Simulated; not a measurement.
# YDyBr2, RPBE +U: a self-consistent calculation at fixed positions

Program: an electronic-structure code (development build), plane waves with its own PAW datasets. The cell is a known structure type with other elements put in, at an estimated volume. It was generated, and needn't be a real material.

## Input

Lengths are in Å, energies in eV and positions fractional. Keys for the starting density, mixing and convergence are left out.

```yaml
crystal:
  lattice:
    - [2.097093, 3.632271, 0.0]
    - [-2.097093, 3.632271, 0.0]
    - [-2.097093, 1.210753, 7.591119]
  atoms:
    - { symbol: "Y", position: [0.0, 0.0, 0.0] }
    - { symbol: Dy, position: [0.5, 0.0, 0.5] }
    - { symbol: Br, position: [0.2345, 0.531, 0.7035] }
    - { symbol: Br, position: [0.7655, 0.469, 0.2965] }
kpoints:
  mp_grid: { grid: [5, 5, 3], shift: [0.0, 0.0, 0.5] }
magnetization:
  spin_polarized: false
scf:
  occupations: { method: cold, width: 0.2705 }
hamiltonian:
  pseudopotentials: { kind: paw }
  xc: rpbe
  hubbard:
    projectors: all-electron-ortho-atomic
    sites: [{ species: Dy, l: f, u_eff: 5.41 }]
basis:
  ecutwfc: 420
```

## Result

- Free energy: -20049.3655 eV per cell, -5012.3414 eV per atom (its zero depends on the PAW datasets)
- Energy extrapolated to zero smearing: -20049.3680 eV per cell
- Valence electrons: 45
- k-points at the start of the run: 38 (the crystal's symmetry wasn't imposed)
- Spin: not polarised

Electrons near each atom are the smooth valence density's integral over a sphere (radii in Å: Y 1.40, Dy 1.40, Br 1.40). The spheres may overlap, only waves up to 11 Å⁻¹ are summed, and the values aren't ionic charges.

| Atom | Electrons |
|---|---|
| Y 1 | 8.74 |
| Dy 2 | 18.05 |
| Br 3 | 6.19 |
| Br 4 | 6.19 |

Eigenvalues of the Hubbard occupation matrices (for one spin):

- Dy 2 4f: 0.00 0.01 0.99 0.99 0.99 1.00 1.00

Long-wave Fourier components of the smooth valence density, as its integral over the cell times exp(-iG·r), in electrons:

| h k l | d, Å | Re | Im |
|---|---|---|---|
| 0 0 1 | 7.591 | -12.2 | 0.00 |
| 0 0 2 | 3.796 | 14.9 | 0.00 |
| 0 1 1 | 3.587 | -7.49 | 0.00 |
| 1 0 0 | 3.587 | -7.49 | 0.00 |
| 1 1 0 | 3.587 | -7.48 | 0.00 |
| 0 1 0 | 3.461 | 12.9 | 0.00 |
| 1 0 -1 | 3.461 | 12.9 | 0.00 |
| 1 1 1 | 3.461 | 12.9 | 0.00 |
| 1 1 -1 | 3.062 | 23.6 | 0.00 |
| 0 1 2 | 3.062 | 23.6 | 0.00 |
| 1 0 1 | 3.062 | 23.6 | 0.00 |
| 0 1 -1 | 2.840 | -4.92 | 0.00 |
| 1 0 -2 | 2.840 | -4.92 | 0.00 |
| 1 1 2 | 2.840 | -4.91 | 0.00 |

This state isn't known to be the ground state.
